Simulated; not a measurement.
# Sn8O16, PBEsol +U: a self-consistent calculation at fixed positions

Program: an electronic-structure code (development build), plane waves with its own PAW datasets. The cell is a crystal's, with a point defect. It was generated, and needn't be a real material.

## Input

Lengths are in Å, energies in eV and positions fractional. Keys for the starting density, mixing and convergence are left out.

```yaml
crystal:
  lattice:
    - [4.74210184, 4.74210184, 0.0]
    - [-4.74210184, 4.74210184, 0.0]
    - [0.0, 0.0, 6.25957443]
  atoms:
    - { symbol: Sn, position: [0.0, 0.013416352, 0.017112694] }
    - { symbol: Sn, position: [0.0, 0.013416352, 0.482887306] }
    - { symbol: Sn, position: [0.5, 0.5, 0.0] }
    - { symbol: Sn, position: [0.5, 0.5, 0.5] }
    - { symbol: Sn, position: [0.5, 0.0, 0.25] }
    - { symbol: Sn, position: [0.5, 0.0, 0.75] }
    - { symbol: Sn, position: [0.0, 0.5, 0.25] }
    - { symbol: Sn, position: [0.0, 0.479140364, 0.75] }
    - { symbol: O, position: [0.304, 0.0, 0.0] }
    - { symbol: O, position: [0.304, 0.0, 0.5] }
    - { symbol: O, position: [0.804, 0.5, 0.0] }
    - { symbol: O, position: [0.804, 0.5, 0.5] }
    - { symbol: O, position: [0.696, 0.0, 0.0] }
    - { symbol: O, position: [0.696, 0.0, 0.5] }
    - { symbol: O, position: [0.196, 0.5, 0.0] }
    - { symbol: O, position: [0.196, 0.5, 0.5] }
    - { symbol: O, position: [0.5, 0.696, 0.25] }
    - { symbol: O, position: [0.5, 0.696, 0.75] }
    - { symbol: O, position: [0.0, 0.196, 0.25] }
    - { symbol: O, position: [0.0, 0.196, 0.75] }
    - { symbol: O, position: [0.5, 0.304, 0.25] }
    - { symbol: O, position: [0.5, 0.304, 0.75] }
    - { symbol: O, position: [0.0, 0.804, 0.25] }
    - { symbol: O, position: [0.0, 0.804, 0.75], spin: 1.0 }
kpoints:
  mp_grid: { grid: [3, 3, 3], shift: [0.0, 0.0, 0.5] }
magnetization:
  spin_polarized: true
scf:
  occupations: { method: fermi_dirac }
hamiltonian:
  pseudopotentials: { kind: paw }
  xc: pbesol
  hubbard:
    projectors: all-electron-ortho-atomic
    sites: [{ species: O, l: p, u_eff: 6.61 }]
basis:
  ecutwfc: 420
total_charge: 1
```

## Result

- Free energy: -56542.5568 eV per cell, -2355.9399 eV per atom (its zero depends on the PAW datasets)
- Energy extrapolated to zero smearing: -56542.5568 eV per cell
- Valence electrons: 207
- k-points at the start of the run: 8
- Spin: collinear

Electrons near each atom are the smooth valence density's integral over a sphere (radii in Å: Sn 1.40, O 0.95). The spheres may overlap, only waves up to 11 Å⁻¹ are summed, and the values aren't ionic charges. The spin moments are the program's own, from other spheres that don't overlap.

| Atom | Electrons | Spin moment, μB |
|---|---|---|
| Sn 1 | 12.80 | 0.00 |
| Sn 2 | 12.80 | 0.00 |
| Sn 3 | 12.71 | 0.00 |
| Sn 4 | 12.71 | 0.00 |
| Sn 5 | 12.71 | 0.00 |
| Sn 6 | 12.71 | 0.00 |
| Sn 7 | 12.71 | 0.00 |
| Sn 8 | 12.80 | 0.00 |
| O 9 | 5.84 | 0.01 |
| O 10 | 5.84 | 0.01 |
| O 11 | 5.84 | 0.00 |
| O 12 | 5.84 | 0.00 |
| O 13 | 5.84 | 0.01 |
| O 14 | 5.84 | 0.01 |
| O 15 | 5.84 | 0.00 |
| O 16 | 5.84 | 0.00 |
| O 17 | 5.84 | 0.00 |
| O 18 | 5.85 | 0.00 |
| O 19 | 5.97 | 0.00 |
| O 20 | 5.89 | 0.00 |
| O 21 | 5.85 | 0.00 |
| O 22 | 5.85 | 0.00 |
| O 23 | 5.86 | 0.00 |
| O 24 | 5.49 | 0.86 |

Long-wave Fourier components of the smooth valence density, as its integral over the cell times exp(-iG·r), in electrons:

| h k l | d, Å | Re | Im |
|---|---|---|---|
| 0 1 0 | 6.706 | -0.12 | -3.71 |
| 1 0 0 | 6.706 | -0.32 | 0.00 |
| 0 0 1 | 6.260 | 0.00 | -2.74 |
| 1 1 0 | 4.742 | -0.08 | -3.34 |
| 1 -1 0 | 4.742 | -0.08 | 3.34 |
| 0 1 1 | 4.576 | 1.49 | -2.23 |
| 0 1 -1 | 4.576 | -1.49 | 2.23 |
| 1 0 1 | 4.576 | 0.00 | -2.48 |
| 1 0 -1 | 4.576 | 0.00 | 2.48 |
| 1 1 1 | 3.780 | 1.33 | -2.03 |
| 1 1 -1 | 3.780 | -1.33 | 2.03 |
| 1 -1 1 | 3.780 | -1.33 | -2.03 |
| 1 -1 -1 | 3.780 | 1.33 | 2.03 |
| 0 2 0 | 3.353 | 77.5 | -0.87 |

This state isn't known to be the ground state.
